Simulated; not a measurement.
# Li2Au2Sn2, a composed functional: a self-consistent calculation at fixed positions

Program: an electronic-structure code (development build), plane waves with its own PAW datasets. The cell matches entry 7209391 of the Crystallography Open Database, at 0.991 times its volume per atom.

## Input

Lengths are in Å, energies in eV and positions fractional. Keys for the starting density, mixing and convergence are left out.

```yaml
crystal:
  lattice:
    - [2.32867, 4.033373, 0.0]
    - [-2.32867, 4.033373, 0.0]
    - [0.0, 0.0, 6.019603]
  atoms:
    - { symbol: Li, position: [0.0, 0.0, 0.0] }
    - { symbol: Li, position: [0.0, 0.0, 0.5] }
    - { symbol: Au, position: [0.3333, 0.3334, 0.25] }
    - { symbol: Au, position: [0.6666, 0.6667, 0.75] }
    - { symbol: Sn, position: [0.6667, 0.6666, 0.25] }
    - { symbol: Sn, position: [0.3334, 0.3333, 0.75] }
kpoints:
  mp_grid: { grid: [3, 3, 2], shift: [0, 0, 0] }
magnetization:
  spin_polarized: false
scf:
  occupations: { method: fermi_dirac }
hamiltonian:
  pseudopotentials: { kind: paw }
  xc:
    exchange: pbe
    correlation: pbe
    exx: [{ coeff: 0.189, omega: 0.94 }, { coeff: 0.075 }]
basis:
  ecutwfc: 420
```

## Result

The hybrid ran on the mesh above. Its free energy and density were then corrected to a 5×5×3 mesh, by adding the change that a PBE run showed between the two meshes.

- Free energy: -38766.7641 eV per cell, -6461.1274 eV per atom (its zero depends on the PAW datasets)
- Valence electrons: 72
- k-points at the start of the run: 8
- Spin: not polarised

Electrons near each atom are the smooth valence density's integral over a sphere (radii in Å: Li 1.40, Au 1.40, Sn 1.40). The spheres may overlap, only waves up to 11 Å⁻¹ are summed, and the values aren't ionic charges.

| Atom | Electrons |
|---|---|
| Li 1 | 2.63 |
| Li 2 | 2.63 |
| Au 3 | 17.98 |
| Au 4 | 17.98 |
| Sn 5 | 12.32 |
| Sn 6 | 12.32 |

Long-wave Fourier components of the smooth valence density, as its integral over the cell times exp(-iG·r), in electrons:

| h k l | d, Å | Re | Im |
|---|---|---|---|
| 0 1 0 | 4.033 | -20.1 | 0.00 |
| 1 0 0 | 4.033 | -20.1 | 0.00 |
| 1 1 0 | 4.033 | -20.1 | 0.00 |
| 0 1 1 | 3.351 | -6.81 | 0.01 |
| 0 1 -1 | 3.351 | 6.81 | -0.01 |
| 1 0 1 | 3.351 | -6.81 | -0.01 |
| 1 0 -1 | 3.351 | 6.81 | 0.01 |
| 1 1 1 | 3.351 | 6.81 | 0.00 |
| 1 1 -1 | 3.351 | -6.81 | 0.00 |
| 0 0 2 | 3.010 | -36.2 | 0.00 |
| 0 1 2 | 2.412 | 19.1 | 0.00 |
| 0 1 -2 | 2.412 | 19.1 | 0.00 |
| 1 0 2 | 2.412 | 19.1 | 0.00 |
| 1 0 -2 | 2.412 | 19.1 | 0.00 |

This state isn't known to be the ground state.
